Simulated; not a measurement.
# AuSc, PBE: a self-consistent calculation at fixed positions

Program: an electronic-structure code (development build), plane waves with its own PAW datasets. The cell is a known structure type with other elements put in, then strained and with its atoms displaced. It was generated, and needn't be a real material.

## Input

Lengths are in Å, energies in eV and positions fractional. Keys for the starting density, mixing and convergence are left out.

```yaml
crystal:
  lattice:
    - [3.329722, 0.03273, 0.004852]
    - [0.03273, 3.324299, -0.016958]
    - [0.004852, -0.016958, 3.325635]
  atoms:
    - { symbol: Au, position: [0.065727, 0.017463, 0.021501] }
    - { symbol: Sc, position: [0.48009, 0.545605, 0.554686] }
kpoints:
  mp_grid: { grid: [5, 5, 5], shift: [0.5, 0.5, 0.5] }
magnetization:
  spin_polarized: false
scf:
  occupations: { method: fermi_dirac }
  lower_state_search: "off"
hamiltonian:
  pseudopotentials: { kind: paw }
  xc: pbe
basis:
  ecutwfc: 420
```

## Result

- Free energy: -15286.4543 eV per cell, -7643.2271 eV per atom (its zero depends on the PAW datasets)
- Energy extrapolated to zero smearing: -15286.4189 eV per cell
- Valence electrons: 30
- k-points at the start of the run: 63
- Spin: not polarised

Electrons near each atom are the smooth valence density's integral over a sphere (radii in Å: Au 1.40, Sc 1.40). The spheres may overlap, only waves up to 11 Å⁻¹ are summed, and the values aren't ionic charges.

| Atom | Electrons |
|---|---|
| Au 1 | 18.02 |
| Sc 2 | 9.69 |

Long-wave Fourier components of the smooth valence density, as its integral over the cell times exp(-iG·r), in electrons:

| h k l | d, Å | Re | Im |
|---|---|---|---|
| 1 0 0 | 3.329 | 4.87 | -6.04 |
| 0 0 1 | 3.325 | 6.18 | 0.62 |
| 0 1 0 | 3.324 | 6.10 | 0.56 |
| 1 1 0 | 2.376 | 12.8 | -5.33 |
| 0 1 -1 | 2.363 | 14.0 | 0.51 |
| 1 0 1 | 2.356 | 12.5 | -5.75 |
| 1 0 -1 | 2.349 | 13.0 | -0.23 |
| 0 1 1 | 2.339 | 12.6 | -5.05 |
| 1 -1 0 | 2.329 | 12.9 | -0.68 |
| 1 1 -1 | 1.938 | 2.20 | -3.19 |
| 1 1 1 | 1.928 | 1.74 | -2.09 |
| 1 -1 1 | 1.916 | 1.96 | -2.99 |
| 1 -1 -1 | 1.900 | 3.44 | -3.67 |
| 2 0 0 | 1.665 | 6.18 | -2.85 |

This state isn't known to be the ground state.
